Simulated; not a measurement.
# Ti6Hg2, a composed functional: a self-consistent calculation at fixed positions

Program: an electronic-structure code (development build), plane waves with its own PAW datasets. The cell is a known structure type with other elements put in, at an estimated volume. It was generated, and needn't be a real material.

## Input

Lengths are in Å, energies in eV and positions fractional. Keys for the starting density, mixing and convergence are left out.

```yaml
crystal:
  lattice:
    - [5.284958, 0.0, 0.0]
    - [0.0, 5.284958, 0.0]
    - [0.0, 0.0, 5.284958]
  atoms:
    - { symbol: Ti, position: [0.25, 0.0, 0.5] }
    - { symbol: Ti, position: [0.5, 0.75, 0.0] }
    - { symbol: Ti, position: [0.75, 0.0, 0.5] }
    - { symbol: Ti, position: [0.5, 0.25, 0.0] }
    - { symbol: Ti, position: [0.0, 0.5, 0.75] }
    - { symbol: Ti, position: [0.0, 0.5, 0.25] }
    - { symbol: Hg, position: [0.0, 0.0, 0.0] }
    - { symbol: Hg, position: [0.5, 0.5, 0.5] }
kpoints:
  mp_grid: { grid: [4, 4, 4], shift: [0.5, 0.5, 0.5] }
magnetization:
  spin_polarized: false
scf:
  occupations: { method: gaussian, width: 0.0321 }
  lower_state_search: "off"
hamiltonian:
  pseudopotentials: { kind: paw }
  xc: { exchange: { rpbe: 0.29, b88: 0.71 }, correlation: pbe }
basis:
  ecutwfc: 420
```

## Result

- Free energy: -42724.8559 eV per cell, -5340.6070 eV per atom (its zero depends on the PAW datasets)
- Energy extrapolated to zero smearing: -42724.8536 eV per cell
- Valence electrons: 112
- k-points at the start of the run: 4
- Spin: not polarised

Electrons near each atom are the smooth valence density's integral over a sphere (radii in Å: Ti 1.40, Hg 1.40). The spheres may overlap, only waves up to 11 Å⁻¹ are summed, and the values aren't ionic charges.

| Atom | Electrons |
|---|---|
| Ti 1 | 10.81 |
| Ti 2 | 10.81 |
| Ti 3 | 10.81 |
| Ti 4 | 10.81 |
| Ti 5 | 10.81 |
| Ti 6 | 10.81 |
| Hg 7 | 18.85 |
| Hg 8 | 18.85 |

Long-wave Fourier components of the smooth valence density, as its integral over the cell times exp(-iG·r), in electrons:

| h k l | d, Å | Re | Im |
|---|---|---|---|
| 0 1 1 | 3.737 | 12.1 | 0.00 |
| 0 1 -1 | 3.737 | 12.1 | 0.00 |
| 1 0 1 | 3.737 | 12.1 | 0.00 |
| 1 0 -1 | 3.737 | 12.1 | 0.00 |
| 1 1 0 | 3.737 | 12.1 | 0.00 |
| 1 -1 0 | 3.737 | 12.1 | 0.00 |
| 0 0 2 | 2.643 | 35.5 | 0.00 |
| 0 2 0 | 2.643 | 35.5 | 0.00 |
| 2 0 0 | 2.643 | 35.5 | 0.00 |
| 0 1 2 | 2.364 | 23.2 | 0.00 |
| 0 1 -2 | 2.364 | 23.2 | 0.00 |
| 0 2 1 | 2.364 | -23.2 | 0.00 |
| 0 2 -1 | 2.364 | -23.2 | 0.00 |
| 1 0 2 | 2.364 | -23.2 | 0.00 |

This state isn't known to be the ground state.
